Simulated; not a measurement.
# NaF6P, PBE with spin-orbit coupling: a self-consistent calculation at fixed positions

Program: an electronic-structure code (development build), plane waves with its own PAW datasets. The cell is strained, with displaced atoms. It was generated, and needn't be a real material.

## Input

Lengths are in Å, energies in eV and positions fractional. Keys for the starting density, mixing and convergence are left out.

```yaml
crystal:
  lattice:
    - [-0.058533, 3.83795, 3.739156]
    - [3.875824, -0.053557, 3.73418]
    - [4.011332, 3.968482, -0.189065]
  atoms:
    - { symbol: Na, position: [0.504507, 0.502637, 0.479059] }
    - { symbol: F, position: [0.79531, 0.206914, 0.205806] }
    - { symbol: F, position: [0.212732, 0.787099, 0.196979] }
    - { symbol: F, position: [0.220864, 0.782778, 0.801984] }
    - { symbol: F, position: [0.804229, 0.208426, 0.797926] }
    - { symbol: F, position: [0.208311, 0.209579, 0.797577] }
    - { symbol: F, position: [0.79382, 0.804669, 0.197191] }
    - { symbol: P, position: [0.992223, 0.99207, 0.017955] }
kpoints:
  mp_grid: { grid: [4, 4, 4], shift: [0.5, 0.0, 0.5] }
magnetization:
  noncollinear: true
  spin_orbit: true
scf:
  occupations: { method: fermi_dirac }
hamiltonian:
  pseudopotentials: { kind: paw_fr }
  xc: pbe
basis:
  ecutwfc: 420
```

## Result

- Free energy: -7096.7877 eV per cell, -887.0985 eV per atom (its zero depends on the PAW datasets)
- Energy extrapolated to zero smearing: -7096.7877 eV per cell
- Valence electrons: 56
- k-points at the start of the run: 32
- Spin: spinor wavefunctions, with every site's spin moment under 0.01 μB

Electrons near each atom are the smooth valence density's integral over a sphere (radii in Å: Na 1.40, F 0.96, P 1.39). The spheres may overlap, only waves up to 11 Å⁻¹ are summed, and the values aren't ionic charges.

| Atom | Electrons |
|---|---|
| Na 1 | 8.31 |
| F 2 | 6.86 |
| F 3 | 6.88 |
| F 4 | 6.80 |
| F 5 | 6.85 |
| F 6 | 6.82 |
| F 7 | 6.95 |
| P 8 | 11.55 |

Long-wave Fourier components of the smooth valence density, as its integral over the cell times exp(-iG·r), in electrons:

| h k l | d, Å | Re | Im |
|---|---|---|---|
| 0 0 1 | 4.691 | 6.97 | -1.12 |
| 1 0 0 | 4.486 | 4.98 | -0.12 |
| 0 1 0 | 4.481 | 4.91 | 0.17 |
| 1 1 1 | 4.394 | 6.45 | -1.07 |
| 0 1 1 | 3.969 | 23.3 | 0.63 |
| 1 0 1 | 3.926 | 23.7 | 0.18 |
| 1 1 0 | 3.825 | 23.3 | -0.28 |
| 1 0 -1 | 2.824 | 0.20 | -1.12 |
| 1 1 2 | 2.816 | 1.16 | 1.71 |
| 0 1 -1 | 2.806 | 0.56 | 0.37 |
| 1 -1 0 | 2.767 | -0.24 | 1.70 |
| 1 2 1 | 2.689 | 0.11 | 1.19 |
| 2 1 1 | 2.678 | 0.53 | 0.47 |
| 0 1 2 | 2.439 | -5.51 | -1.42 |

This state isn't known to be the ground state.
